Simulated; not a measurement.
# HoBaFe2O5, PBE: a self-consistent calculation at fixed positions

Program: an electronic-structure code (development build), plane waves with its own PAW datasets. The cell matches entry 4113922 of the Crystallography Open Database, at 1.039 times its volume per atom.

## Input

Lengths are in Å, energies in eV and positions fractional. Keys for the starting density, mixing and convergence are left out.

```yaml
crystal:
  lattice:
    - [3.983365, 0.0, 0.0]
    - [0.0, 3.968922, 0.0]
    - [0.0, 0.0, 7.659105]
  atoms:
    - { symbol: Ho, position: [0.0, 0.0, 0.5] }
    - { symbol: Ba, position: [0.0, 0.0, 0.0] }
    - { symbol: Fe, position: [0.5, 0.5, 0.26421] }
    - { symbol: Fe, position: [0.5, 0.5, 0.73579] }
    - { symbol: O, position: [0.5, 0.5, 0.0] }
    - { symbol: O, position: [0.5, 0.0, 0.3143] }
    - { symbol: O, position: [0.5, 0.0, 0.6857] }
    - { symbol: O, position: [0.0, 0.5, 0.3129] }
    - { symbol: O, position: [0.0, 0.5, 0.6871] }
kpoints:
  mp_grid: { grid: [5, 5, 3], shift: [0.0, 0.5, 0.5] }
magnetization:
  spin_polarized: false
scf:
  occupations: { method: fermi_dirac }
  lower_state_search: "off"
hamiltonian:
  pseudopotentials: { kind: paw }
  xc: pbe
basis:
  ecutwfc: 420
```

## Result

- Free energy: -29069.1573 eV per cell, -3229.9064 eV per atom (its zero depends on the PAW datasets)
- Energy extrapolated to zero smearing: -29068.6710 eV per cell
- Valence electrons: 93
- k-points at the start of the run: 18
- Spin: not polarised

Electrons near each atom are the smooth valence density's integral over a sphere (radii in Å: Ho 1.40, Ba 1.40, Fe 1.40, O 0.95). The spheres may overlap, only waves up to 11 Å⁻¹ are summed, and the values aren't ionic charges.

| Atom | Electrons |
|---|---|
| Ho 1 | 18.90 |
| Ba 2 | 7.36 |
| Fe 3 | 15.89 |
| Fe 4 | 15.89 |
| O 5 | 5.59 |
| O 6 | 5.62 |
| O 7 | 5.62 |
| O 8 | 5.62 |
| O 9 | 5.62 |

Long-wave Fourier components of the smooth valence density, as its integral over the cell times exp(-iG·r), in electrons:

| h k l | d, Å | Re | Im |
|---|---|---|---|
| 0 0 1 | 7.659 | -16.9 | 0.00 |
| 1 0 0 | 3.983 | -9.85 | 0.00 |
| 0 1 0 | 3.969 | -9.86 | 0.00 |
| 0 0 2 | 3.830 | -13.5 | 0.00 |
| 1 0 1 | 3.534 | -13.2 | 0.00 |
| 1 0 -1 | 3.534 | -13.2 | 0.00 |
| 0 1 1 | 3.524 | -13.4 | 0.00 |
| 0 1 -1 | 3.524 | -13.4 | 0.00 |
| 1 1 0 | 2.812 | 24.9 | 0.00 |
| 1 -1 0 | 2.812 | 24.9 | 0.00 |
| 1 0 2 | 2.761 | 32.6 | 0.00 |
| 1 0 -2 | 2.761 | 32.6 | 0.00 |
| 0 1 2 | 2.756 | 32.8 | 0.00 |
| 0 1 -2 | 2.756 | 32.8 | 0.00 |

This state isn't known to be the ground state.
